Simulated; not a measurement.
# Pt4In8, PBE: a self-consistent calculation at fixed positions

Program: an electronic-structure code (development build), plane waves with its own PAW datasets. The cell is a known structure type with other elements put in, then strained and with its atoms displaced. It was generated, and needn't be a real material.

## Input

Lengths are in Å, energies in eV and positions fractional. Keys for the starting density, mixing and convergence are left out.

```yaml
crystal:
  lattice:
    - [5.961206, 0.086531, 0.10327]
    - [0.086531, 6.296387, -0.155851]
    - [0.10327, -0.155851, 6.204368]
  atoms:
    - { symbol: Pt, position: [0.93708, 0.968701, 0.942512] }
    - { symbol: Pt, position: [0.529256, 0.974714, 0.546096] }
    - { symbol: Pt, position: [0.519753, 0.457001, 0.994504] }
    - { symbol: Pt, position: [0.007734, 0.456028, 0.472794] }
    - { symbol: In, position: [0.38695, 0.385087, 0.348748] }
    - { symbol: In, position: [0.125945, 0.619944, 0.913137] }
    - { symbol: In, position: [0.903623, 0.089638, 0.617591] }
    - { symbol: In, position: [0.610441, 0.898592, 0.130693] }
    - { symbol: In, position: [0.600143, 0.623921, 0.626463] }
    - { symbol: In, position: [0.896724, 0.383405, 0.138552] }
    - { symbol: In, position: [0.083927, 0.873375, 0.382738] }
    - { symbol: In, position: [0.384421, 0.120143, 0.84084] }
kpoints:
  mp_grid: { grid: [3, 3, 3], shift: [0.5, 0.5, 0.5] }
magnetization:
  spin_polarized: false
scf:
  occupations: { method: fermi_dirac }
  lower_state_search: "off"
hamiltonian:
  pseudopotentials: { kind: paw }
  xc: pbe
basis:
  ecutwfc: 420
```

## Result

- Free energy: -94864.5643 eV per cell, -7905.3804 eV per atom (its zero depends on the PAW datasets)
- Energy extrapolated to zero smearing: -94864.5002 eV per cell
- Valence electrons: 176
- k-points at the start of the run: 14
- Spin: not polarised

Electrons near each atom are the smooth valence density's integral over a sphere (radii in Å: Pt 1.40, In 1.40). The spheres may overlap, only waves up to 11 Å⁻¹ are summed, and the values aren't ionic charges.

| Atom | Electrons |
|---|---|
| Pt 1 | 17.61 |
| Pt 2 | 17.72 |
| Pt 3 | 17.45 |
| Pt 4 | 17.48 |
| In 5 | 11.92 |
| In 6 | 11.78 |
| In 7 | 12.49 |
| In 8 | 11.84 |
| In 9 | 11.88 |
| In 10 | 12.10 |
| In 11 | 11.81 |
| In 12 | 12.18 |

Long-wave Fourier components of the smooth valence density, as its integral over the cell times exp(-iG·r), in electrons:

| h k l | d, Å | Re | Im |
|---|---|---|---|
| 0 1 0 | 6.288 | 2.26 | -1.34 |
| 0 0 1 | 6.196 | -0.61 | 5.40 |
| 1 0 0 | 5.957 | 0.29 | 8.72 |
| 0 1 -1 | 4.529 | -1.60 | -15.1 |
| 1 1 0 | 4.390 | -1.67 | 11.1 |
| 1 0 1 | 4.371 | -3.96 | -2.31 |
| 0 1 1 | 4.306 | -6.89 | 14.7 |
| 1 -1 0 | 4.262 | 3.15 | 8.32 |
| 1 0 -1 | 4.221 | -1.88 | 7.90 |
| 1 -1 1 | 3.613 | 17.0 | -2.98 |
| 1 1 -1 | 3.598 | 19.9 | 9.33 |
| 1 1 1 | 3.566 | 20.5 | 15.3 |
| 1 -1 -1 | 3.418 | 15.2 | -15.0 |
| 0 2 0 | 3.144 | 49.3 | 20.2 |

This state isn't known to be the ground state.
